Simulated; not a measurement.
# Te6P, PBE: a self-consistent calculation at fixed positions

Program: an electronic-structure code (development build), plane waves with its own PAW datasets. The cell is a crystal's, with a point defect. It was generated, and needn't be a real material.

## Input

Lengths are in Å, energies in eV and positions fractional. Keys for the starting density, mixing and convergence are left out.

```yaml
crystal:
  lattice:
    - [-0.007259, 4.89495, -0.016537]
    - [4.539956, -2.453956, -0.028726]
    - [-0.210369, 0.027998, -8.234772]
  atoms:
    - { symbol: Te, position: [0.329492, 0.653894, 0.147145] }
    - { symbol: Te, position: [0.314449, 0.623953, 0.668529] }
    - { symbol: Te, position: [0.677695, 0.324559, 0.346662] }
    - { symbol: Te, position: [0.66287, 0.353305, 0.826584] }
    - { symbol: Te, position: [0.015171, 0.001981, 0.00702] }
    - { symbol: Te, position: [0.036031, 0.997929, 0.492009] }
    - { symbol: P, position: [0.406994, 0.82675, 0.941172] }
kpoints:
  mp_grid: { grid: [4, 4, 3], shift: [0.0, 0.5, 0.0] }
magnetization:
  spin_polarized: false
scf:
  occupations: { method: fermi_dirac }
  lower_state_search: "off"
hamiltonian:
  pseudopotentials: { kind: paw }
  xc: pbe
basis:
  ecutwfc: 420
```

## Result

- Free energy: -42628.1609 eV per cell, -6089.7373 eV per atom (its zero depends on the PAW datasets)
- Energy extrapolated to zero smearing: -42628.0861 eV per cell
- Valence electrons: 101
- k-points at the start of the run: 24
- Spin: not polarised

Electrons near each atom are the smooth valence density's integral over a sphere (radii in Å: Te 1.40, P 1.39). The spheres may overlap, only waves up to 11 Å⁻¹ are summed, and the values aren't ionic charges.

| Atom | Electrons |
|---|---|
| Te 1 | 14.69 |
| Te 2 | 14.09 |
| Te 3 | 13.98 |
| Te 4 | 14.08 |
| Te 5 | 14.12 |
| Te 6 | 13.95 |
| P 7 | 5.91 |

Long-wave Fourier components of the smooth valence density, as its integral over the cell times exp(-iG·r), in electrons:

| h k l | d, Å | Re | Im |
|---|---|---|---|
| 0 0 1 | 8.236 | 4.10 | 2.21 |
| 0 1 0 | 4.536 | -2.61 | 0.72 |
| 1 -1 0 | 4.313 | -0.43 | -1.33 |
| 1 0 0 | 4.303 | -0.85 | -5.90 |
| 0 0 2 | 4.118 | 5.34 | 1.38 |
| 0 1 -1 | 4.003 | 1.63 | 9.84 |
| 0 1 1 | 3.944 | 0.34 | 0.98 |
| 1 -1 1 | 3.843 | -0.83 | 4.67 |
| 1 0 -1 | 3.817 | -4.07 | 0.33 |
| 1 0 1 | 3.810 | -1.51 | -4.64 |
| 1 -1 -1 | 3.799 | -1.09 | 3.58 |
| 0 1 -2 | 3.076 | 3.01 | 0.03 |
| 0 1 2 | 3.023 | 55.0 | 5.79 |
| 1 -1 2 | 3.000 | 53.1 | -3.62 |

This state isn't known to be the ground state.
